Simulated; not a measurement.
# B2Sc3Se8Na, a composed functional: a self-consistent calculation at fixed positions

Program: an electronic-structure code (development build), plane waves with its own PAW datasets. The cell is a known structure type with other elements put in, at an estimated volume. It was generated, and needn't be a real material.

## Input

Lengths are in Å, energies in eV and positions fractional. Keys for the starting density, mixing and convergence are left out.

```yaml
crystal:
  lattice:
    - [3.858655, 6.683387, 0.0]
    - [-3.858655, 6.683387, 0.0]
    - [0.0, 0.0, 6.18117]
  atoms:
    - { symbol: B, position: [0.66667, 0.66666, 0.39747] }
    - { symbol: B, position: [0.33333, 0.33334, 0.60253] }
    - { symbol: Sc, position: [0.5, 0.5, 0.0] }
    - { symbol: Sc, position: [0.0, 0.5, 0.0] }
    - { symbol: Sc, position: [0.5, 0.0, 0.0] }
    - { symbol: Se, position: [0.66667, 0.66666, 0.76784] }
    - { symbol: Se, position: [0.33333, 0.33334, 0.23216] }
    - { symbol: Se, position: [0.3558, 0.8221, 0.23651] }
    - { symbol: Se, position: [0.8221, 0.3558, 0.23651] }
    - { symbol: Se, position: [0.8221, 0.8221, 0.23651] }
    - { symbol: Se, position: [0.1779, 0.1779, 0.76349] }
    - { symbol: Se, position: [0.1779, 0.6442, 0.76349] }
    - { symbol: Se, position: [0.6442, 0.1779, 0.76349] }
    - { symbol: Na, position: [0.0, 0.0, 0.5] }
kpoints:
  mp_grid: { grid: [3, 3, 3], shift: [0.0, 0.0, 0.0] }
magnetization:
  spin_polarized: false
scf:
  occupations: { method: fermi_dirac }
  lower_state_search: "off"
hamiltonian:
  pseudopotentials: { kind: paw }
  xc:
    exchange: { pbe: { weight: 1.0, kappa: 0.647, mu: 0.2441 } }
    correlation: { pbe: { weight: 1.0, beta: 0.0361 } }
basis:
  ecutwfc: 420
```

## Result

- Free energy: -52164.7907 eV per cell, -3726.0565 eV per atom (its zero depends on the PAW datasets)
- Energy extrapolated to zero smearing: -52164.7882 eV per cell
- Valence electrons: 176
- k-points at the start of the run: 7
- Spin: not polarised

Electrons near each atom are the smooth valence density's integral over a sphere (radii in Å: B 1.15, Sc 1.40, Se 1.40, Na 1.40). The spheres may overlap, only waves up to 11 Å⁻¹ are summed, and the values aren't ionic charges.

| Atom | Electrons |
|---|---|
| B 1 | 2.37 |
| B 2 | 2.37 |
| Sc 3 | 9.74 |
| Sc 4 | 9.74 |
| Sc 5 | 9.74 |
| Se 6 | 15.16 |
| Se 7 | 15.16 |
| Se 8 | 15.11 |
| Se 9 | 15.11 |
| Se 10 | 15.11 |
| Se 11 | 15.11 |
| Se 12 | 15.11 |
| Se 13 | 15.11 |
| Na 14 | 8.31 |

Long-wave Fourier components of the smooth valence density, as its integral over the cell times exp(-iG·r), in electrons:

| h k l | d, Å | Re | Im |
|---|---|---|---|
| 0 1 0 | 6.683 | -10.8 | 0.00 |
| 1 0 0 | 6.683 | -10.8 | 0.00 |
| 1 1 0 | 6.683 | -10.8 | 0.00 |
| 0 0 1 | 6.181 | 26.4 | 0.00 |
| 0 1 1 | 4.538 | -9.26 | 0.00 |
| 0 1 -1 | 4.538 | -21.2 | 0.00 |
| 1 0 1 | 4.538 | -9.26 | 0.00 |
| 1 0 -1 | 4.538 | -21.2 | 0.00 |
| 1 1 1 | 4.538 | -21.2 | 0.00 |
| 1 1 -1 | 4.538 | -9.26 | 0.00 |
| 1 2 0 | 3.859 | 4.03 | 0.00 |
| 1 -1 0 | 3.859 | 4.03 | 0.00 |
| 2 1 0 | 3.859 | 4.03 | 0.00 |
| 0 2 0 | 3.342 | -20.0 | 0.00 |

This state isn't known to be the ground state.
